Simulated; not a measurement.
# Nb2Ru2, a composed functional: a self-consistent calculation at fixed positions

Program: an electronic-structure code (development build), plane waves with its own PAW datasets. The cell is strained, with displaced atoms. It was generated, and needn't be a real material.

## Input

Lengths are in Å, energies in eV and positions fractional. Keys for the starting density, mixing and convergence are left out.

```yaml
crystal:
  lattice:
    - [5.767562, -0.00011, -0.001112]
    - [-5.5e-05, 2.883198, -0.002273]
    - [-0.000627, -0.002561, 3.246675]
  atoms:
    - { symbol: Nb, position: [0.019739, 0.069758, 0.993373] }
    - { symbol: Nb, position: [0.497479, 0.009229, 0.913832] }
    - { symbol: Ru, position: [0.26462, 0.495941, 0.449993] }
    - { symbol: Ru, position: [0.766141, 0.46956, 0.505289] }
kpoints:
  mp_grid: { grid: [2, 4, 4], shift: [0, 0, 0] }
magnetization:
  spin_polarized: false
scf:
  occupations: { method: fermi_dirac }
hamiltonian:
  pseudopotentials: { kind: paw }
  xc: { exchange: pbesol, correlation: pbesol, exx: { coeff: 0.089 } }
basis:
  ecutwfc: 420
```

## Result

The hybrid ran on the mesh above. Its free energy and density were then corrected to a 3×6×6 mesh, by adding the change that a PBEsol run showed between the two meshes.

- Free energy: -20649.0514 eV per cell, -5162.2629 eV per atom (its zero depends on the PAW datasets)
- Valence electrons: 58
- k-points at the start of the run: 20
- Spin: not polarised

Electrons near each atom are the smooth valence density's integral over a sphere (radii in Å: Nb 1.40, Ru 1.40). The spheres may overlap, only waves up to 11 Å⁻¹ are summed, and the values aren't ionic charges.

| Atom | Electrons |
|---|---|
| Nb 1 | 12.09 |
| Nb 2 | 12.07 |
| Ru 3 | 16.00 |
| Ru 4 | 15.82 |

Long-wave Fourier components of the smooth valence density, as its integral over the cell times exp(-iG·r), in electrons:

| h k l | d, Å | Re | Im |
|---|---|---|---|
| 1 0 0 | 5.768 | 0.05 | -1.50 |
| 0 0 1 | 3.247 | -6.48 | 1.30 |
| 2 0 0 | 2.884 | -5.51 | 2.21 |
| 0 1 0 | 2.883 | -6.11 | -5.23 |
| 1 0 -1 | 2.830 | 3.79 | 1.41 |
| 1 0 1 | 2.829 | -2.32 | -4.05 |
| 1 -1 0 | 2.579 | -1.69 | 1.64 |
| 1 1 0 | 2.579 | 0.43 | -2.76 |
| 0 1 -1 | 2.158 | 19.8 | -4.75 |
| 2 0 -1 | 2.156 | 19.9 | -7.47 |
| 2 0 1 | 2.156 | 20.4 | 0.76 |
| 0 1 1 | 2.154 | 20.1 | 3.51 |
| 2 -1 0 | 2.039 | 18.8 | -2.47 |
| 2 1 0 | 2.039 | 18.6 | -3.52 |

This state isn't known to be the ground state.
